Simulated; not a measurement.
# Tm2Tl2, r2SCAN: a self-consistent calculation at fixed positions

Program: an electronic-structure code (development build), plane waves with its own PAW datasets. The cell is strained, with displaced atoms. It was generated, and needn't be a real material.

## Input

Lengths are in Å, energies in eV and positions fractional. Keys for the starting density, mixing and convergence are left out.

```yaml
crystal:
  lattice:
    - [3.71105, 0.05271, -3.693364]
    - [-0.01061, 3.591334, -0.06332]
    - [3.693776, -0.07393, 3.67609]
  atoms:
    - { symbol: Tm, position: [0.962457, 0.541537, 0.546973] }
    - { symbol: Tm, position: [0.483459, 0.449506, 0.99791] }
    - { symbol: Tl, position: [0.000206, 0.052392, 0.995949] }
    - { symbol: Tl, position: [0.497209, 0.122975, 0.52362] }
kpoints:
  mp_grid: { grid: [4, 5, 4], shift: [0.0, 0.0, 0.0] }
magnetization:
  spin_polarized: false
scf:
  occupations: { method: fermi_dirac }
  lower_state_search: standard
hamiltonian:
  pseudopotentials: { kind: paw }
  xc: r2scan
basis:
  ecutwfc: 500
```

## Result

- Free energy: -48762.1229 eV per cell, -12190.5307 eV per atom (its zero depends on the PAW datasets)
- Energy extrapolated to zero smearing: -48761.8243 eV per cell
- Valence electrons: 72
- k-points at the start of the run: 42
- Spin: not polarised

Electrons near each atom are the smooth valence density's integral over a sphere (radii in Å: Tm 1.40, Tl 1.40). The spheres may overlap, only waves up to 11 Å⁻¹ are summed, and the values aren't ionic charges.

| Atom | Electrons |
|---|---|
| Tm 1 | 20.96 |
| Tm 2 | 21.00 |
| Tl 3 | 11.51 |
| Tl 4 | 11.57 |

Long-wave Fourier components of the smooth valence density, as its integral over the cell times exp(-iG·r), in electrons:

| h k l | d, Å | Re | Im |
|---|---|---|---|
| 1 0 0 | 5.235 | -0.45 | 2.38 |
| 0 0 1 | 5.210 | 0.98 | 7.83 |
| 1 0 1 | 3.702 | -18.1 | -1.93 |
| 1 0 -1 | 3.683 | -15.8 | -9.31 |
| 0 1 0 | 3.590 | -19.4 | -9.44 |
| 0 1 -1 | 2.997 | 1.59 | -2.53 |
| 1 1 0 | 2.989 | 0.14 | 9.34 |
| 1 -1 0 | 2.933 | 3.18 | -13.4 |
| 0 1 1 | 2.917 | 0.88 | -9.93 |
| 2 0 0 | 2.617 | 38.8 | 9.78 |
| 1 1 -1 | 2.617 | 37.6 | 4.25 |
| 0 0 2 | 2.605 | 37.7 | -9.08 |
| 1 -1 1 | 2.585 | 38.2 | 5.44 |
| 1 1 1 | 2.570 | 35.5 | -4.66 |

This state isn't known to be the ground state.
